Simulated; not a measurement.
# O8C2, PBE: a self-consistent calculation at fixed positions

Program: an electronic-structure code (development build), plane waves with its own PAW datasets. The cell is disordered. It was generated, and needn't be a real material.

## Input

Lengths are in Å, energies in eV and positions fractional. Keys for the starting density, mixing and convergence are left out.

```yaml
crystal:
  lattice:
    - [5.024686, 0.421128, 0.545512]
    - [-0.412302, 4.795306, 0.047542]
    - [-0.251471, -0.814793, 3.673357]
  atoms:
    - { symbol: O, position: [0.308025, 0.694342, 0.575357] }
    - { symbol: O, position: [0.406468, 0.523559, 0.022007] }
    - { symbol: C, position: [0.008021, 0.492465, 0.84297] }
    - { symbol: C, position: [0.680121, 0.47985, 0.4394] }
    - { symbol: O, position: [0.943054, 0.912238, 0.532487] }
    - { symbol: O, position: [0.698655, 0.797919, 0.93254] }
    - { symbol: O, position: [0.131613, 0.326564, 0.298401] }
    - { symbol: O, position: [0.296719, 0.130456, 0.73667] }
    - { symbol: O, position: [0.328255, 0.946873, 0.189009] }
    - { symbol: O, position: [0.68974, 0.215239, 0.902997] }
kpoints:
  mp_grid: { grid: [4, 4, 5], shift: [0.0, 0.5, 0.0] }
magnetization:
  spin_polarized: false
scf:
  occupations: { method: fermi_dirac }
  lower_state_search: "off"
hamiltonian:
  pseudopotentials: { kind: paw }
  xc: pbe
basis:
  ecutwfc: 420
```

## Result

- Free energy: -4994.7474 eV per cell, -499.4747 eV per atom (its zero depends on the PAW datasets)
- Energy extrapolated to zero smearing: -4994.6145 eV per cell
- Valence electrons: 56
- k-points at the start of the run: 40
- Spin: not polarised

Electrons near each atom are the smooth valence density's integral over a sphere (radii in Å: O 0.95, C 1.06). The spheres may overlap, only waves up to 11 Å⁻¹ are summed, and the values aren't ionic charges.

| Atom | Electrons |
|---|---|
| O 1 | 5.20 |
| O 2 | 5.22 |
| C 3 | 2.91 |
| C 4 | 2.85 |
| O 5 | 5.15 |
| O 6 | 5.19 |
| O 7 | 5.21 |
| O 8 | 5.16 |
| O 9 | 5.15 |
| O 10 | 5.20 |

Long-wave Fourier components of the smooth valence density, as its integral over the cell times exp(-iG·r), in electrons:

| h k l | d, Å | Re | Im |
|---|---|---|---|
| 1 0 0 | 5.071 | -3.56 | -6.99 |
| 0 1 0 | 4.716 | 0.42 | 1.03 |
| 0 0 1 | 3.694 | 3.03 | 4.06 |
| 1 1 0 | 3.459 | 0.41 | -1.66 |
| 1 -1 0 | 3.448 | 2.47 | 2.41 |
| 0 1 -1 | 3.240 | -1.19 | -4.61 |
| 1 0 1 | 3.016 | -12.5 | 3.77 |
| 1 0 -1 | 2.956 | -3.71 | 5.71 |
| 1 -1 1 | 2.750 | 0.83 | 2.25 |
| 1 1 -1 | 2.710 | 1.07 | -0.17 |
| 0 1 1 | 2.661 | -2.44 | -0.82 |
| 2 0 0 | 2.535 | -9.00 | 3.58 |
| 1 1 1 | 2.373 | -7.55 | 1.53 |
| 0 2 0 | 2.358 | -0.57 | 2.36 |

This state isn't known to be the ground state.
